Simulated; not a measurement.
# Cl4S4Nb2, r2SCAN: a self-consistent calculation at fixed positions

Program: an electronic-structure code (development build), plane waves with its own PAW datasets. The cell is a known structure type with other elements put in, then strained and with its atoms displaced. It was generated, and needn't be a real material.

## Input

Lengths are in Å, energies in eV and positions fractional. Keys for the starting density, mixing and convergence are left out.

```yaml
crystal:
  lattice:
    - [6.130963, -0.005221, -0.009956]
    - [-3.066012, 5.517682, 0.003156]
    - [-2.563982, 1.724303, 6.290681]
  atoms:
    - { symbol: Cl, position: [0.546111, 0.388287, 0.149728] }
    - { symbol: Cl, position: [0.457179, 0.661978, 0.773348] }
    - { symbol: S, position: [0.939011, 0.156643, 0.663487] }
    - { symbol: S, position: [0.05555, 0.907589, 0.375374] }
    - { symbol: Cl, position: [0.120062, 0.478723, 0.21755] }
    - { symbol: Cl, position: [0.869355, 0.522229, 0.794325] }
    - { symbol: S, position: [0.234213, 0.00181, 0.867305] }
    - { symbol: S, position: [0.770713, 0.980113, 0.150448] }
    - { symbol: Nb, position: [0.104717, 0.29161, 0.970348] }
    - { symbol: Nb, position: [0.896031, 0.801311, 0.982717] }
kpoints:
  mp_grid: { grid: [4, 4, 3], shift: [0.0, 0.0, 0.5] }
magnetization:
  spin_polarized: false
scf:
  occupations: { method: fermi_dirac }
  lower_state_search: "off"
hamiltonian:
  pseudopotentials: { kind: paw }
  xc: r2scan
basis:
  ecutwfc: 500
```

## Result

- Free energy: -17091.8239 eV per cell, -1709.1824 eV per atom (its zero depends on the PAW datasets)
- Energy extrapolated to zero smearing: -17091.8117 eV per cell
- Valence electrons: 78
- k-points at the start of the run: 26
- Spin: not polarised

Electrons near each atom are the smooth valence density's integral over a sphere (radii in Å: Cl 1.28, S 1.32, Nb 1.40). The spheres may overlap, only waves up to 11 Å⁻¹ are summed, and the values aren't ionic charges.

| Atom | Electrons |
|---|---|
| Cl 1 | 6.36 |
| Cl 2 | 6.35 |
| S 3 | 5.44 |
| S 4 | 5.41 |
| Cl 5 | 6.32 |
| Cl 6 | 6.45 |
| S 7 | 5.61 |
| S 8 | 5.73 |
| Nb 9 | 11.78 |
| Nb 10 | 11.83 |

Long-wave Fourier components of the smooth valence density, as the integral over the cell of the density times exp(-iG·r), in electrons:

| h k l | d, Å | Re | Im |
|---|---|---|---|
| 0 0 1 | 6.287 | 28.8 | 4.46 |
| 0 1 0 | 5.320 | -2.30 | 0.20 |
| 1 0 0 | 5.226 | 22.5 | 0.44 |
| 1 -1 -1 | 5.041 | 12.1 | 1.57 |
| 1 -1 0 | 4.812 | 14.9 | 4.62 |
| 0 1 1 | 4.722 | -5.77 | -1.24 |
| 1 0 -1 | 4.538 | 8.84 | -0.45 |
| 1 0 1 | 3.645 | 7.79 | 2.06 |
| 0 1 -1 | 3.618 | 0.06 | -0.70 |
| 1 -1 -2 | 3.408 | 2.93 | -3.83 |
| 1 -1 1 | 3.201 | 7.46 | 0.70 |
| 1 1 0 | 3.151 | -2.20 | 0.24 |
| 1 -2 -1 | 3.150 | -5.69 | -1.24 |
| 0 0 2 | 3.143 | -0.14 | 2.74 |

This state isn't known to be the ground state.
